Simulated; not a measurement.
# Be8Gd4, revPBE: a self-consistent calculation at fixed positions

Program: an electronic-structure code (development build), plane waves with its own PAW datasets. The cell is a known structure type with other elements put in, at an estimated volume. It was generated, and needn't be a real material.

## Input

Lengths are in Å, energies in eV and positions fractional. Keys for the starting density, mixing and convergence are left out.

```yaml
crystal:
  lattice:
    - [4.991544, 0.0, 0.0]
    - [-2.495772, 4.322809, 0.0]
    - [0.0, 0.0, 8.121426]
  atoms:
    - { symbol: Be, position: [0.83031, 0.66062, 0.25] }
    - { symbol: Be, position: [0.16969, 0.83031, 0.75] }
    - { symbol: Be, position: [0.33938, 0.16969, 0.25] }
    - { symbol: Be, position: [0.16969, 0.33938, 0.75] }
    - { symbol: Be, position: [0.83031, 0.16969, 0.25] }
    - { symbol: Be, position: [0.66062, 0.83031, 0.75] }
    - { symbol: Be, position: [0.0, 0.0, 0.0] }
    - { symbol: Be, position: [0.0, 0.0, 0.5] }
    - { symbol: Gd, position: [0.3333, 0.6667, 0.06161] }
    - { symbol: Gd, position: [0.6666, 0.3333, 0.56161] }
    - { symbol: Gd, position: [0.3333, 0.6667, 0.43839] }
    - { symbol: Gd, position: [0.6667, 0.3334, 0.93839] }
kpoints:
  mp_grid: { grid: [4, 4, 3], shift: [0.0, 0.0, 0.5] }
magnetization:
  spin_polarized: false
scf:
  occupations: { method: fermi_dirac }
  lower_state_search: "off"
hamiltonian:
  pseudopotentials: { kind: paw }
  xc: revpbe
basis:
  ecutwfc: 420
```

## Result

- Free energy: -38079.0488 eV per cell, -3173.2541 eV per atom (its zero depends on the PAW datasets)
- Energy extrapolated to zero smearing: -38077.7781 eV per cell
- Valence electrons: 88
- k-points at the start of the run: 17
- Spin: not polarised

Electrons near each atom are the smooth valence density's integral over a sphere (radii in Å: Be 1.31, Gd 1.40). The spheres may overlap, only waves up to 11 Å⁻¹ are summed, and the values aren't ionic charges.

| Atom | Electrons |
|---|---|
| Be 1 | 1.83 |
| Be 2 | 1.83 |
| Be 3 | 1.83 |
| Be 4 | 1.83 |
| Be 5 | 1.83 |
| Be 6 | 1.83 |
| Be 7 | 1.84 |
| Be 8 | 1.84 |
| Gd 9 | 16.10 |
| Gd 10 | 16.10 |
| Gd 11 | 16.10 |
| Gd 12 | 16.10 |

Long-wave Fourier components of the smooth valence density, as its integral over the cell times exp(-iG·r), in electrons:

| h k l | d, Å | Re | Im |
|---|---|---|---|
| 0 1 0 | 4.323 | -23.7 | 0.00 |
| 1 0 0 | 4.323 | -23.7 | 0.00 |
| 1 -1 0 | 4.323 | -23.7 | -0.01 |
| 0 0 2 | 4.061 | 33.1 | 0.00 |
| 0 1 1 | 3.816 | 14.7 | 0.00 |
| 0 1 -1 | 3.816 | -14.7 | 0.01 |
| 1 0 1 | 3.816 | -14.7 | 0.00 |
| 1 0 -1 | 3.816 | 14.7 | 0.01 |
| 1 -1 1 | 3.816 | 14.7 | 0.01 |
| 1 -1 -1 | 3.816 | -14.7 | -0.01 |
| 0 1 2 | 2.960 | -14.1 | 0.00 |
| 0 1 -2 | 2.960 | -14.1 | 0.01 |
| 1 0 2 | 2.960 | -14.1 | 0.00 |
| 1 0 -2 | 2.960 | -14.1 | -0.01 |

This state isn't known to be the ground state.
